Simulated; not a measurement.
# Sn4Au4Mg4, r2SCAN: a self-consistent calculation at fixed positions

Program: an electronic-structure code (development build), plane waves with its own PAW datasets. The cell is strained, with displaced atoms. It was generated, and needn't be a real material.

## Input

Lengths are in Å, energies in eV and positions fractional. Keys for the starting density, mixing and convergence are left out.

```yaml
crystal:
  lattice:
    - [-3.109154, -0.002213, 3.191713]
    - [3.026381, -6.454727, 3.113366]
    - [3.219636, 6.643556, 3.297768]
  atoms:
    - { symbol: Sn, position: [0.998773, 0.991762, 0.999325] }
    - { symbol: Sn, position: [0.99728, 0.490858, 0.494445] }
    - { symbol: Sn, position: [0.495655, 0.012514, 0.505511] }
    - { symbol: Sn, position: [0.523498, 0.503453, 0.014837] }
    - { symbol: Au, position: [0.992099, 0.1068, 0.369584] }
    - { symbol: Au, position: [0.992175, 0.617426, 0.867475] }
    - { symbol: Au, position: [0.5236, 0.11738, 0.86986] }
    - { symbol: Au, position: [0.47707, 0.632616, 0.401424] }
    - { symbol: Mg, position: [0.979148, 0.261866, 0.763324] }
    - { symbol: Mg, position: [0.989932, 0.746075, 0.255741] }
    - { symbol: Mg, position: [0.516711, 0.249145, 0.255186] }
    - { symbol: Mg, position: [0.485936, 0.75493, 0.753951] }
kpoints:
  mp_grid: { grid: [4, 3, 3], shift: [0.0, 0.5, 0.0] }
magnetization:
  spin_polarized: false
scf:
  occupations: { method: gaussian, width: 0.0467 }
  lower_state_search: "off"
hamiltonian:
  pseudopotentials: { kind: paw }
  xc: r2scan
basis:
  ecutwfc: 500
```

## Result

- Free energy: -84519.2837 eV per cell, -7043.2736 eV per atom (its zero depends on the PAW datasets)
- Energy extrapolated to zero smearing: -84519.2825 eV per cell
- Valence electrons: 172
- k-points at the start of the run: 19
- Spin: not polarised

Electrons near each atom are the smooth valence density's integral over a sphere (radii in Å: Sn 1.40, Au 1.40, Mg 1.40). The spheres may overlap, only waves up to 11 Å⁻¹ are summed, and the values aren't ionic charges.

| Atom | Electrons |
|---|---|
| Sn 1 | 12.32 |
| Sn 2 | 12.34 |
| Sn 3 | 12.35 |
| Sn 4 | 12.29 |
| Au 5 | 18.09 |
| Au 6 | 18.07 |
| Au 7 | 18.07 |
| Au 8 | 18.08 |
| Mg 9 | 9.01 |
| Mg 10 | 8.96 |
| Mg 11 | 8.93 |
| Mg 12 | 9.03 |

Long-wave Fourier components of the smooth valence density, as its integral over the cell times exp(-iG·r), in electrons:

| h k l | d, Å | Re | Im |
|---|---|---|---|
| 0 0 1 | 7.530 | -2.12 | 1.64 |
| 0 1 0 | 7.245 | 1.33 | 1.32 |
| 0 1 -1 | 6.545 | 0.94 | 0.24 |
| 0 1 1 | 4.471 | -0.17 | -2.43 |
| 1 0 0 | 4.454 | 0.39 | 4.84 |
| 0 1 -2 | 3.987 | -2.76 | 0.46 |
| 1 0 1 | 3.870 | 0.69 | 2.91 |
| 0 2 -1 | 3.859 | 0.17 | 3.22 |
| 1 1 0 | 3.833 | 3.43 | 1.35 |
| 1 0 -1 | 3.799 | 3.78 | 6.41 |
| 0 0 2 | 3.765 | 8.96 | 55.7 |
| 1 -1 0 | 3.757 | -6.24 | 0.71 |
| 1 1 -1 | 3.685 | 3.29 | 51.9 |
| 1 -1 1 | 3.679 | 5.62 | -56.9 |

This state isn't known to be the ground state.
